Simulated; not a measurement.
# SbO4F4H4, a composed functional: a self-consistent calculation at fixed positions

Program: an electronic-structure code (development build), plane waves with its own PAW datasets. The cell is a known structure type with other elements put in, at an estimated volume. It was generated, and needn't be a real material.

## Input

Lengths are in Å, energies in eV and positions fractional. Keys for the starting density, mixing and convergence are left out.

```yaml
crystal:
  lattice:
    - [4.07663, 3.216319, 0.0]
    - [4.07663, -3.216319, 0.0]
    - [2.133865, 0.0, -6.373754]
  atoms:
    - { symbol: Sb, position: [0.9956, 0.0044, 0.0] }
    - { symbol: O, position: [0.8061, 0.2007, 0.7488] }
    - { symbol: O, position: [0.7993, 0.1939, 0.2512] }
    - { symbol: F, position: [0.392, 0.414, 0.5863] }
    - { symbol: F, position: [0.586, 0.608, 0.4137] }
    - { symbol: H, position: [0.231, 0.538, 0.6679] }
    - { symbol: H, position: [0.462, 0.769, 0.3321] }
    - { symbol: H, position: [0.299541, 0.301958, 0.50174] }
    - { symbol: H, position: [0.698042, 0.700459, 0.49826] }
    - { symbol: F, position: [0.5435, 0.1941, 0.7576] }
    - { symbol: F, position: [0.8059, 0.4565, 0.2424] }
    - { symbol: O, position: [0.4096, 0.0128, 0.9029] }
    - { symbol: O, position: [0.9872, 0.5904, 0.0971] }
kpoints:
  mp_grid: { grid: [4, 4, 3], shift: [0.5, 0.5, 0.0] }
magnetization:
  spin_polarized: false
scf:
  occupations: { method: fermi_dirac }
  lower_state_search: "off"
hamiltonian:
  pseudopotentials: { kind: paw }
  xc: { exchange: { b88: 0.59, rpbe: 0.41 }, correlation: pbe }
basis:
  ecutwfc: 420
```

## Result

- Free energy: -12040.6660 eV per cell, -926.2051 eV per atom (its zero depends on the PAW datasets)
- Energy extrapolated to zero smearing: -12040.6016 eV per cell
- Valence electrons: 71
- k-points at the start of the run: 16
- Spin: not polarised

Electrons near each atom are the smooth valence density's integral over a sphere (radii in Å: Sb 1.40, O 0.95, F 0.96, H 0.66). The spheres may overlap, only waves up to 11 Å⁻¹ are summed, and the values aren't ionic charges.

| Atom | Electrons |
|---|---|
| Sb 1 | 13.21 |
| O 2 | 5.80 |
| O 3 | 5.80 |
| F 4 | 6.99 |
| F 5 | 6.99 |
| H 6 | 0.79 |
| H 7 | 0.79 |
| H 8 | 0.63 |
| H 9 | 0.63 |
| F 10 | 7.19 |
| F 11 | 7.19 |
| O 12 | 5.81 |
| O 13 | 5.81 |

Long-wave Fourier components of the smooth valence density, as its integral over the cell times exp(-iG·r), in electrons:

| h k l | d, Å | Re | Im |
|---|---|---|---|
| 0 0 1 | 6.374 | 8.93 | 0.00 |
| 0 1 0 | 4.945 | 1.01 | -13.9 |
| 1 0 0 | 4.945 | 1.01 | 13.9 |
| 0 1 1 | 4.359 | 30.7 | 12.5 |
| 1 0 1 | 4.359 | 30.7 | -12.5 |
| 1 1 1 | 3.900 | -14.4 | 0.00 |
| 1 1 0 | 3.866 | 13.8 | 0.00 |
| 0 1 -1 | 3.571 | 9.66 | -10.8 |
| 1 0 -1 | 3.571 | 9.66 | 10.8 |
| 1 -1 0 | 3.216 | 0.28 | -5.47 |
| 0 0 2 | 3.187 | -1.54 | 0.00 |
| 0 1 2 | 2.967 | 2.17 | 23.8 |
| 1 0 2 | 2.967 | 2.17 | -23.8 |
| 1 1 2 | 2.964 | 11.7 | 0.00 |

This state isn't known to be the ground state.
